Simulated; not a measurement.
# SrSb2O6, PBE: a self-consistent calculation at fixed positions

Program: an electronic-structure code (development build), plane waves with its own PAW datasets. The cell matches entry 2009657 of the Crystallography Open Database, at 1.042 times its volume per atom.

## Input

Lengths are in Å, energies in eV and positions fractional. Keys for the starting density, mixing and convergence are left out.

```yaml
crystal:
  lattice:
    - [2.672996, 4.629762, 0.0]
    - [-2.672996, 4.629762, 0.0]
    - [0.0, 0.0, 5.440796]
  atoms:
    - { symbol: Sr, position: [0.0, 0.0, 0.0] }
    - { symbol: Sb, position: [0.33333, 0.33334, 0.5] }
    - { symbol: Sb, position: [0.66667, 0.66666, 0.5] }
    - { symbol: O, position: [0.3798, 0.6202, 0.3035] }
    - { symbol: O, position: [0.0, 0.3798, 0.3035] }
    - { symbol: O, position: [0.6202, 0.0, 0.3035] }
    - { symbol: O, position: [0.0, 0.6202, 0.6965] }
    - { symbol: O, position: [0.6202, 0.3798, 0.6965] }
    - { symbol: O, position: [0.3798, 0.0, 0.6965] }
kpoints:
  mp_grid: { grid: [4, 4, 4], shift: [0.0, 0.0, 0.0] }
magnetization:
  spin_polarized: false
scf:
  occupations: { method: fermi_dirac }
  lower_state_search: "off"
hamiltonian:
  pseudopotentials: { kind: paw }
  xc: pbe
basis:
  ecutwfc: 420
```

## Result

- Free energy: -19919.5346 eV per cell, -2213.2816 eV per atom (its zero depends on the PAW datasets)
- Energy extrapolated to zero smearing: -19919.5346 eV per cell
- Valence electrons: 76
- k-points at the start of the run: 13
- Spin: not polarised

Electrons near each atom are the smooth valence density's integral over a sphere (radii in Å: Sr 1.40, Sb 1.40, O 0.95). The spheres may overlap, only waves up to 11 Å⁻¹ are summed, and the values aren't ionic charges.

| Atom | Electrons |
|---|---|
| Sr 1 | 7.96 |
| Sb 2 | 14.02 |
| Sb 3 | 14.02 |
| O 4 | 5.77 |
| O 5 | 5.77 |
| O 6 | 5.77 |
| O 7 | 5.77 |
| O 8 | 5.77 |
| O 9 | 5.77 |

Long-wave Fourier components of the smooth valence density, as its integral over the cell times exp(-iG·r), in electrons:

| h k l | d, Å | Re | Im |
|---|---|---|---|
| 0 0 1 | 5.441 | -27.9 | 0.00 |
| 0 1 0 | 4.630 | -9.45 | 0.00 |
| 1 0 0 | 4.630 | -9.45 | 0.00 |
| 1 1 0 | 4.630 | -9.45 | 0.00 |
| 0 1 1 | 3.526 | 16.7 | 0.00 |
| 0 1 -1 | 3.526 | 16.7 | 0.00 |
| 1 0 1 | 3.526 | 16.7 | 0.00 |
| 1 0 -1 | 3.526 | 16.7 | 0.00 |
| 1 1 1 | 3.526 | 16.7 | 0.00 |
| 1 1 -1 | 3.526 | 16.7 | 0.00 |
| 0 0 2 | 2.720 | 0.56 | 0.00 |
| 1 -1 0 | 2.673 | 8.20 | 0.00 |
| 1 2 0 | 2.673 | 8.20 | 0.00 |
| 2 1 0 | 2.673 | 8.20 | 0.00 |

This state isn't known to be the ground state.
